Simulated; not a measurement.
# Hg2Sc2, r2SCAN0: a self-consistent calculation at fixed positions

Program: an electronic-structure code (development build), plane waves with its own PAW datasets. The cell is a crystal's, with a point defect. It was generated, and needn't be a real material.

## Input

Lengths are in Å, energies in eV and positions fractional. Keys for the starting density, mixing and convergence are left out.

```yaml
crystal:
  lattice:
    - [3.506573, -0.058419, -3.488699]
    - [0.014775, 3.673791, 0.073195]
    - [3.610438, 0.08797, 3.592564]
  atoms:
    - { symbol: Hg, position: [0.005254, 0.52933, 0.473961] }
    - { symbol: Sc, position: [0.502927, 0.49692, 0.004145] }
    - { symbol: Sc, position: [0.004074, 0.01617, 0.002517] }
    - { symbol: Hg, position: [0.495972, 0.984626, 0.503193] }
kpoints:
  mp_grid: { grid: [3, 3, 2], shift: [0, 0, 0] }
magnetization:
  spin_polarized: false
scf:
  occupations: { method: fermi_dirac }
hamiltonian:
  pseudopotentials: { kind: paw }
  xc: r2scan0
basis:
  ecutwfc: 500
```

## Result

The hybrid ran on the mesh above. Its free energy and density were then corrected to a 4×5×4 mesh, by adding the change that an r2SCAN run showed between the two meshes.

- Free energy: -31930.3791 eV per cell, -7982.5948 eV per atom (its zero depends on the PAW datasets)
- Valence electrons: 62
- k-points at the start of the run: 10
- Spin: not polarised

Electrons near each atom are the smooth valence density's integral over a sphere (radii in Å: Hg 1.40, Sc 1.40). The spheres may overlap, only waves up to 11 Å⁻¹ are summed, and the values aren't ionic charges.

| Atom | Electrons |
|---|---|
| Hg 1 | 18.65 |
| Sc 2 | 9.33 |
| Sc 3 | 9.34 |
| Hg 4 | 18.64 |

Long-wave Fourier components of the smooth valence density, as its integral over the cell times exp(-iG·r), in electrons:

| h k l | d, Å | Re | Im |
|---|---|---|---|
| 0 0 1 | 5.091 | -16.0 | -2.76 |
| 1 0 0 | 4.945 | -0.01 | -1.03 |
| 0 1 0 | 3.671 | 0.15 | 3.19 |
| 1 0 1 | 3.557 | 0.12 | -1.77 |
| 1 0 -1 | 3.537 | 0.26 | 3.29 |
| 0 1 1 | 3.027 | -0.01 | -1.90 |
| 1 -1 0 | 2.981 | -12.6 | -0.76 |
| 0 1 -1 | 2.931 | -0.67 | -6.41 |
| 1 1 0 | 2.916 | -12.3 | 0.41 |
| 1 -1 -1 | 2.600 | 32.7 | -0.26 |
| 1 1 1 | 2.564 | 32.0 | -0.38 |
| 1 -1 1 | 2.546 | 31.4 | 2.32 |
| 0 0 2 | 2.546 | 31.3 | 2.54 |
| 1 1 -1 | 2.497 | 30.4 | -2.84 |

This state isn't known to be the ground state.
